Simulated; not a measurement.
# Sn4Pd4Ce4, r2SCAN: a self-consistent calculation at fixed positions

Program: an electronic-structure code (development build), plane waves with its own PAW datasets. The cell matches entry 1525180 of the Crystallography Open Database, at 1.019 times its volume per atom.

## Input

Lengths are in Å, energies in eV and positions fractional. Keys for the starting density, mixing and convergence are left out.

```yaml
crystal:
  lattice:
    - [7.588255, 0.0, 0.0]
    - [0.0, 4.734483, 0.0]
    - [0.0, 0.0, 8.034031]
  atoms:
    - { symbol: Sn, position: [0.301, 0.25, 0.41] }
    - { symbol: Sn, position: [0.199, 0.75, 0.91] }
    - { symbol: Sn, position: [0.801, 0.25, 0.09] }
    - { symbol: Sn, position: [0.699, 0.75, 0.59] }
    - { symbol: Pd, position: [0.199, 0.25, 0.09] }
    - { symbol: Pd, position: [0.301, 0.75, 0.59] }
    - { symbol: Pd, position: [0.699, 0.25, 0.41] }
    - { symbol: Pd, position: [0.801, 0.75, 0.91] }
    - { symbol: Ce, position: [0.0, 0.25, 0.7] }
    - { symbol: Ce, position: [0.5, 0.75, 0.2] }
    - { symbol: Ce, position: [0.5, 0.25, 0.8] }
    - { symbol: Ce, position: [0.0, 0.75, 0.3] }
kpoints:
  mp_grid: { grid: [3, 4, 3], shift: [0.0, 0.0, 0.5] }
magnetization:
  spin_polarized: false
scf:
  occupations: { method: cold, width: 0.0648 }
  lower_state_search: standard
hamiltonian:
  pseudopotentials: { kind: paw }
  xc: r2scan
basis:
  ecutwfc: 500
```

## Result

- Free energy: -78466.3035 eV per cell, -6538.8586 eV per atom (its zero depends on the PAW datasets)
- Energy extrapolated to zero smearing: -78466.3055 eV per cell
- Valence electrons: 176
- k-points at the start of the run: 12
- Spin: not polarised

Electrons near each atom are the smooth valence density's integral over a sphere (radii in Å: Sn 1.40, Pd 1.40, Ce 1.40). The spheres may overlap, only waves up to 11 Å⁻¹ are summed, and the values aren't ionic charges.

| Atom | Electrons |
|---|---|
| Sn 1 | 12.41 |
| Sn 2 | 12.41 |
| Sn 3 | 12.41 |
| Sn 4 | 12.41 |
| Pd 5 | 17.33 |
| Pd 6 | 17.33 |
| Pd 7 | 17.33 |
| Pd 8 | 17.33 |
| Ce 9 | 9.23 |
| Ce 10 | 9.23 |
| Ce 11 | 9.23 |
| Ce 12 | 9.23 |

Long-wave Fourier components of the smooth valence density, as its integral over the cell times exp(-iG·r), in electrons:

| h k l | d, Å | Re | Im |
|---|---|---|---|
| 1 0 1 | 5.517 | 18.4 | 0.00 |
| 1 0 -1 | 5.517 | 18.4 | 0.00 |
| 0 1 1 | 4.079 | -26.5 | 0.00 |
| 0 1 -1 | 4.079 | 26.5 | 0.00 |
| 0 0 2 | 4.017 | 19.5 | 0.00 |
| 2 0 0 | 3.794 | -49.9 | 0.00 |
| 1 1 1 | 3.593 | -12.2 | 0.00 |
| 1 1 -1 | 3.593 | -12.2 | 0.00 |
| 1 -1 1 | 3.593 | 12.2 | 0.00 |
| 1 -1 -1 | 3.593 | 12.2 | 0.00 |
| 1 0 2 | 3.550 | -13.1 | 0.00 |
| 1 0 -2 | 3.550 | 13.1 | 0.00 |
| 2 0 1 | 3.431 | -4.72 | 0.00 |
| 2 0 -1 | 3.431 | 4.72 | 0.00 |

This state isn't known to be the ground state.
